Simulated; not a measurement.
# Ru2GeF6, a composed functional: a self-consistent calculation at fixed positions

Program: an electronic-structure code (development build), plane waves with its own PAW datasets. The cell is a known structure type with other elements put in, at an estimated volume. It was generated, and needn't be a real material.

## Input

Lengths are in Å, energies in eV and positions fractional. Keys for the starting density, mixing and convergence are left out.

```yaml
crystal:
  lattice:
    - [2.528548, 4.379572, 0.0]
    - [-2.528548, 4.379572, 0.0]
    - [0.0, 0.0, 4.184252]
  atoms:
    - { symbol: Ru, position: [0.3333, 0.3334, 0.7] }
    - { symbol: Ru, position: [0.6667, 0.6666, 0.3] }
    - { symbol: Ge, position: [0.0, 0.0, 0.0] }
    - { symbol: F, position: [0.148, 0.704, 0.22] }
    - { symbol: F, position: [0.148, 0.148, 0.22] }
    - { symbol: F, position: [0.704, 0.148, 0.22] }
    - { symbol: F, position: [0.852, 0.296, 0.78] }
    - { symbol: F, position: [0.296, 0.852, 0.78] }
    - { symbol: F, position: [0.852, 0.852, 0.78] }
kpoints:
  mp_grid: { grid: [4, 4, 4], shift: [0.0, 0.0, 0.5] }
magnetization:
  spin_polarized: false
scf:
  occupations: { method: cold, width: 0.062 }
  lower_state_search: "off"
hamiltonian:
  pseudopotentials: { kind: paw }
  xc: { exchange: { rpw86: 0.89, slater: 0.11 }, correlation: lyp }
basis:
  ecutwfc: 420
```

## Result

- Free energy: -20961.4449 eV per cell, -2329.0494 eV per atom (its zero depends on the PAW datasets)
- Energy extrapolated to zero smearing: -20961.4456 eV per cell
- Valence electrons: 88
- k-points at the start of the run: 20
- Spin: not polarised

Electrons near each atom are the smooth valence density's integral over a sphere (radii in Å: Ru 1.40, Ge 1.40, F 0.96). The spheres may overlap, only waves up to 11 Å⁻¹ are summed, and the values aren't ionic charges.

| Atom | Electrons |
|---|---|
| Ru 1 | 14.62 |
| Ru 2 | 14.62 |
| Ge 3 | 20.84 |
| F 4 | 6.96 |
| F 5 | 6.96 |
| F 6 | 6.96 |
| F 7 | 6.96 |
| F 8 | 6.96 |
| F 9 | 6.96 |

Long-wave Fourier components of the smooth valence density, as its integral over the cell times exp(-iG·r), in electrons:

| h k l | d, Å | Re | Im |
|---|---|---|---|
| 0 1 0 | 4.380 | 10.2 | 0.00 |
| 1 1 0 | 4.380 | 10.2 | 0.00 |
| 1 0 0 | 4.380 | 10.2 | 0.00 |
| 0 0 1 | 4.184 | 10.4 | 0.00 |
| 0 1 1 | 3.025 | 23.5 | 0.00 |
| 0 1 -1 | 3.025 | 5.30 | 0.00 |
| 1 0 1 | 3.025 | 23.5 | 0.00 |
| 1 0 -1 | 3.025 | 5.29 | 0.00 |
| 1 1 1 | 3.025 | 5.29 | 0.00 |
| 1 1 -1 | 3.025 | 23.5 | 0.00 |
| 1 -1 0 | 2.529 | 16.3 | 0.00 |
| 1 2 0 | 2.529 | 16.3 | 0.00 |
| 2 1 0 | 2.529 | 16.3 | 0.00 |
| 0 2 0 | 2.190 | -11.3 | 0.00 |

This state isn't known to be the ground state.
